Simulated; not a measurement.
# La3O, r2SCAN: a self-consistent calculation at fixed positions

Program: an electronic-structure code (development build), plane waves with its own PAW datasets. The cell is a known structure type with other elements put in, at an estimated volume. It was generated, and needn't be a real material.

## Input

Lengths are in Å, energies in eV and positions fractional. Keys for the starting density, mixing and convergence are left out.

```yaml
crystal:
  lattice:
    - [5.578582, 0.0, 0.0]
    - [0.0, 5.578582, 0.0]
    - [0.0, 0.0, 5.578582]
  atoms:
    - { symbol: La, position: [0.0, 0.5, 0.5] }
    - { symbol: La, position: [0.5, 0.0, 0.5] }
    - { symbol: La, position: [0.5, 0.5, 0.0] }
    - { symbol: O, position: [0.0, 0.0, 0.0] }
kpoints:
  mp_grid: { grid: [3, 3, 3], shift: [0.0, 0.0, 0.0] }
magnetization:
  spin_polarized: false
scf:
  occupations: { method: methfessel_paxton, width: 0.073 }
  lower_state_search: "off"
hamiltonian:
  pseudopotentials: { kind: paw }
  xc: r2scan
basis:
  ecutwfc: 500
```

## Result

- Free energy: -19357.5223 eV per cell, -4839.3806 eV per atom (its zero depends on the PAW datasets)
- Energy extrapolated to zero smearing: -19357.5216 eV per cell
- Valence electrons: 39
- k-points at the start of the run: 4
- Spin: not polarised

Electrons near each atom are the smooth valence density's integral over a sphere (radii in Å: La 1.40, O 0.95). The spheres may overlap, only waves up to 11 Å⁻¹ are summed, and the values aren't ionic charges.

| Atom | Electrons |
|---|---|
| La 1 | 8.12 |
| La 2 | 8.12 |
| La 3 | 8.12 |
| O 4 | 5.28 |

Long-wave Fourier components of the smooth valence density, as its integral over the cell times exp(-iG·r), in electrons:

| h k l | d, Å | Re | Im |
|---|---|---|---|
| 0 0 1 | 5.579 | -2.18 | 0.00 |
| 0 1 0 | 5.579 | -2.18 | 0.00 |
| 1 0 0 | 5.579 | -2.18 | 0.00 |
| 0 1 1 | 3.945 | -0.20 | 0.00 |
| 0 1 -1 | 3.945 | -0.20 | 0.00 |
| 1 0 1 | 3.945 | -0.20 | 0.00 |
| 1 0 -1 | 3.945 | -0.20 | 0.00 |
| 1 1 0 | 3.945 | -0.20 | 0.00 |
| 1 -1 0 | 3.945 | -0.20 | 0.00 |
| 1 1 1 | 3.221 | 18.0 | 0.00 |
| 1 1 -1 | 3.221 | 18.0 | 0.00 |
| 1 -1 1 | 3.221 | 18.0 | 0.00 |
| 1 -1 -1 | 3.221 | 18.0 | 0.00 |
| 0 0 2 | 2.789 | 14.5 | 0.00 |

This state isn't known to be the ground state.
